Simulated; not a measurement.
# Fe10Dy2, PBE: a self-consistent calculation at fixed positions

Program: an electronic-structure code (development build), plane waves with its own PAW datasets. The cell is a slab in vacuum. It was generated, and needn't be a real material.

## Input

Lengths are in Å, energies in eV and positions fractional. Keys for the starting density, mixing and convergence are left out.

```yaml
crystal:
  lattice:
    - [4.234398, 0.0, 0.0]
    - [-0.006289, -4.932837, 0.0]
    - [0.0, 0.0, 24.99957173]
  atoms:
    - { symbol: Fe, position: [0.954011, 0.798117, 0.4894571] }
    - { symbol: Fe, position: [0.004801, 0.311553, 0.65999418] }
    - { symbol: Fe, position: [0.013222, 0.813904, 0.36852925] }
    - { symbol: Fe, position: [0.995969, 0.368329, 0.54724892] }
    - { symbol: Fe, position: [0.492399, 0.53226, 0.34376953] }
    - { symbol: Fe, position: [0.503418, 0.052822, 0.5120027] }
    - { symbol: Fe, position: [0.449693, 0.032351, 0.34000583] }
    - { symbol: Fe, position: [0.525109, 0.590386, 0.51560117] }
    - { symbol: Fe, position: [0.436952, 0.800262, 0.42346759] }
    - { symbol: Fe, position: [0.484629, 0.308954, 0.60916079] }
    - { symbol: Dy, position: [0.95829, 0.321234, 0.42298985] }
    - { symbol: Dy, position: [0.939279, 0.807695, 0.60786479] }
kpoints:
  mp_grid: { grid: [4, 4, 1], shift: [0.5, 0.5, 0.0] }
magnetization:
  spin_polarized: false
scf:
  occupations: { method: fermi_dirac }
  lower_state_search: "off"
hamiltonian:
  pseudopotentials: { kind: paw }
  xc: pbe
efield:
  axis: 3
  dipole_correction: true
  amplitude: 0.072
basis:
  ecutwfc: 420
```

## Result

- Free energy: -65996.3428 eV per cell, -5499.6952 eV per atom (its zero depends on the PAW datasets)
- Energy extrapolated to zero smearing: -65995.1219 eV per cell
- Valence electrons: 200
- k-points at the start of the run: 8
- Spin: not polarised

Electrons near each atom are the smooth valence density's integral over a sphere (radii in Å: Fe 1.40, Dy 1.40). The spheres may overlap, only waves up to 11 Å⁻¹ are summed, and the values aren't ionic charges.

| Atom | Electrons |
|---|---|
| Fe 1 | 15.85 |
| Fe 2 | 15.36 |
| Fe 3 | 15.76 |
| Fe 4 | 15.65 |
| Fe 5 | 15.49 |
| Fe 6 | 15.67 |
| Fe 7 | 15.58 |
| Fe 8 | 15.95 |
| Fe 9 | 15.84 |
| Fe 10 | 15.48 |
| Dy 11 | 17.89 |
| Dy 12 | 17.93 |

Long-wave Fourier components of the smooth valence density, as its integral over the cell times exp(-iG·r), in electrons:

| h k l | d, Å | Re | Im |
|---|---|---|---|
| 0 0 1 | 25.000 | -159 | -12.7 |
| 0 0 2 | 12.500 | 65.9 | 12.5 |
| 0 0 3 | 8.333 | 14.4 | 0.89 |
| 0 0 4 | 6.250 | -37.2 | -15.3 |
| 0 0 5 | 5.000 | 8.90 | 18.3 |
| 0 1 0 | 4.933 | -5.71 | 6.81 |
| 0 1 1 | 4.840 | 26.3 | -18.8 |
| 0 1 -1 | 4.840 | -17.0 | 1.28 |
| 0 1 2 | 4.588 | -29.8 | 24.7 |
| 0 1 -2 | 4.588 | 25.2 | -1.14 |
| 0 1 3 | 4.245 | 15.3 | -19.1 |
| 0 1 -3 | 4.245 | -15.3 | -2.87 |
| 1 0 0 | 4.234 | 3.89 | 3.52 |
| 1 0 1 | 4.175 | -12.0 | 17.6 |

This state isn't known to be the ground state.
